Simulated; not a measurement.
# P2ZrH2O6, PBE: a self-consistent calculation at fixed positions

Program: an electronic-structure code (development build), plane waves with its own PAW datasets. The cell is strained, with displaced atoms. It was generated, and needn't be a real material.

## Input

Lengths are in Å, energies in eV and positions fractional. Keys for the starting density, mixing and convergence are left out.

```yaml
crystal:
  lattice:
    - [5.845264, -0.078062, -0.203749]
    - [-2.990236, 4.837273, -0.045651]
    - [-0.209803, -0.17541, 5.339818]
  atoms:
    - { symbol: P, position: [0.334469, 0.652608, 0.304773] }
    - { symbol: P, position: [0.666552, 0.33915, 0.704311] }
    - { symbol: Zr, position: [0.009427, 0.009753, 0.00555] }
    - { symbol: H, position: [0.343673, 0.683236, 0.570019] }
    - { symbol: H, position: [0.659156, 0.328529, 0.445109] }
    - { symbol: O, position: [0.176951, 0.829781, 0.209519] }
    - { symbol: O, position: [0.177466, 0.35138, 0.206194] }
    - { symbol: O, position: [0.641023, 0.824815, 0.198772] }
    - { symbol: O, position: [0.811137, 0.179661, 0.780316] }
    - { symbol: O, position: [0.820939, 0.643497, 0.791461] }
    - { symbol: O, position: [0.374339, 0.195905, 0.784327] }
kpoints:
  mp_grid: { grid: [4, 4, 4], shift: [0.0, 0.5, 0.0] }
magnetization:
  spin_polarized: false
scf:
  occupations: { method: fermi_dirac }
  lower_state_search: "off"
hamiltonian:
  pseudopotentials: { kind: paw }
  xc: pbe
basis:
  ecutwfc: 420
```

## Result

- Free energy: -9138.3069 eV per cell, -830.7552 eV per atom (its zero depends on the PAW datasets)
- Energy extrapolated to zero smearing: -9138.3069 eV per cell
- Valence electrons: 60
- k-points at the start of the run: 32
- Spin: not polarised

Electrons near each atom are the smooth valence density's integral over a sphere (radii in Å: P 1.39, Zr 1.40, H 0.66, O 0.95). The spheres may overlap, only waves up to 11 Å⁻¹ are summed, and the values aren't ionic charges.

| Atom | Electrons |
|---|---|
| P 1 | 7.26 |
| P 2 | 8.60 |
| Zr 3 | 10.32 |
| H 4 | 0.73 |
| H 5 | 0.79 |
| O 6 | 5.73 |
| O 7 | 6.01 |
| O 8 | 5.74 |
| O 9 | 5.85 |
| O 10 | 5.97 |
| O 11 | 5.87 |

Long-wave Fourier components of the smooth valence density, as its integral over the cell times exp(-iG·r), in electrons:

| h k l | d, Å | Re | Im |
|---|---|---|---|
| 0 0 1 | 5.321 | 13.6 | 0.16 |
| 1 -1 0 | 5.051 | 7.71 | -0.51 |
| 1 0 0 | 4.913 | 6.42 | 0.19 |
| 0 1 0 | 4.789 | 7.07 | -1.14 |
| 1 0 -1 | 3.798 | 22.8 | 0.86 |
| 1 -1 -1 | 3.721 | -3.81 | 1.02 |
| 0 1 -1 | 3.681 | -4.03 | 1.23 |
| 1 -1 1 | 3.608 | 22.0 | -0.67 |
| 0 1 1 | 3.450 | 20.6 | -0.95 |
| 1 0 1 | 3.447 | -4.66 | -1.26 |
| 2 -1 0 | 2.915 | 1.58 | -1.09 |
| 1 -2 0 | 2.838 | 0.83 | 0.36 |
| 1 1 0 | 2.764 | 1.05 | 0.18 |
| 0 0 2 | 2.660 | -17.2 | -1.65 |

This state isn't known to be the ground state.
